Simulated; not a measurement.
# Se4In2Hg, a composed functional: a self-consistent calculation at fixed positions

Program: an electronic-structure code (development build), plane waves with its own PAW datasets. The cell is a known structure type with other elements put in, at an estimated volume. It was generated, and needn't be a real material.

## Input

Lengths are in Å, energies in eV and positions fractional. Keys for the starting density, mixing and convergence are left out.

```yaml
crystal:
  lattice:
    - [0.0, 5.913817, 0.0]
    - [5.913817, 0.0, 0.0]
    - [2.956909, 2.956909, -5.912782]
  atoms:
    - { symbol: Se, position: [0.35, 0.39, 0.74] }
    - { symbol: Se, position: [0.61, 0.09, 0.26] }
    - { symbol: Se, position: [0.91, 0.87, 0.74] }
    - { symbol: Se, position: [0.13, 0.65, 0.26] }
    - { symbol: In, position: [0.75, 0.25, 0.5] }
    - { symbol: Hg, position: [0.0, 0.0, 0.0] }
    - { symbol: In, position: [0.5, 0.5, 0.0] }
kpoints:
  mp_grid: { grid: [4, 4, 3], shift: [0.5, 0.5, 0.5] }
magnetization:
  spin_polarized: false
scf:
  occupations: { method: fermi_dirac, width: 0.0172 }
  lower_state_search: "off"
hamiltonian:
  pseudopotentials: { kind: paw }
  xc:
    exchange: { pbe: { weight: 1.0, kappa: 0.499, mu: 0.151 } }
    correlation: lda
basis:
  ecutwfc: 420
```

## Result

- Free energy: -46841.7220 eV per cell, -6691.6746 eV per atom (its zero depends on the PAW datasets)
- Energy extrapolated to zero smearing: -46841.7220 eV per cell
- Valence electrons: 110
- k-points at the start of the run: 24
- Spin: not polarised

Electrons near each atom are the smooth valence density's integral over a sphere (radii in Å: Se 1.40, In 1.40, Hg 1.40). The spheres may overlap, only waves up to 11 Å⁻¹ are summed, and the values aren't ionic charges.

| Atom | Electrons |
|---|---|
| Se 1 | 15.04 |
| Se 2 | 15.04 |
| Se 3 | 15.04 |
| Se 4 | 15.04 |
| In 5 | 11.46 |
| Hg 6 | 18.81 |
| In 7 | 11.45 |

Long-wave Fourier components of the smooth valence density, as its integral over the cell times exp(-iG·r), in electrons:

| h k l | d, Å | Re | Im |
|---|---|---|---|
| 0 0 1 | 5.913 | 13.8 | 0.00 |
| 0 1 0 | 5.289 | 8.76 | -5.36 |
| 1 0 0 | 5.289 | 8.76 | 5.36 |
| 0 1 1 | 5.289 | 8.76 | 5.36 |
| 1 0 1 | 5.289 | 8.76 | -5.36 |
| 1 1 1 | 4.182 | 14.7 | 0.00 |
| 1 -1 0 | 4.182 | 14.7 | 0.00 |
| 1 1 0 | 3.414 | 30.5 | 46.2 |
| 1 1 2 | 3.414 | 30.5 | -46.2 |
| 1 -1 1 | 3.414 | 30.5 | 46.2 |
| 1 -1 -1 | 3.414 | 30.5 | -46.2 |
| 0 1 2 | 3.280 | 3.12 | -11.6 |
| 0 1 -1 | 3.280 | 3.12 | 11.6 |
| 1 0 2 | 3.280 | 3.12 | 11.6 |

This state isn't known to be the ground state.
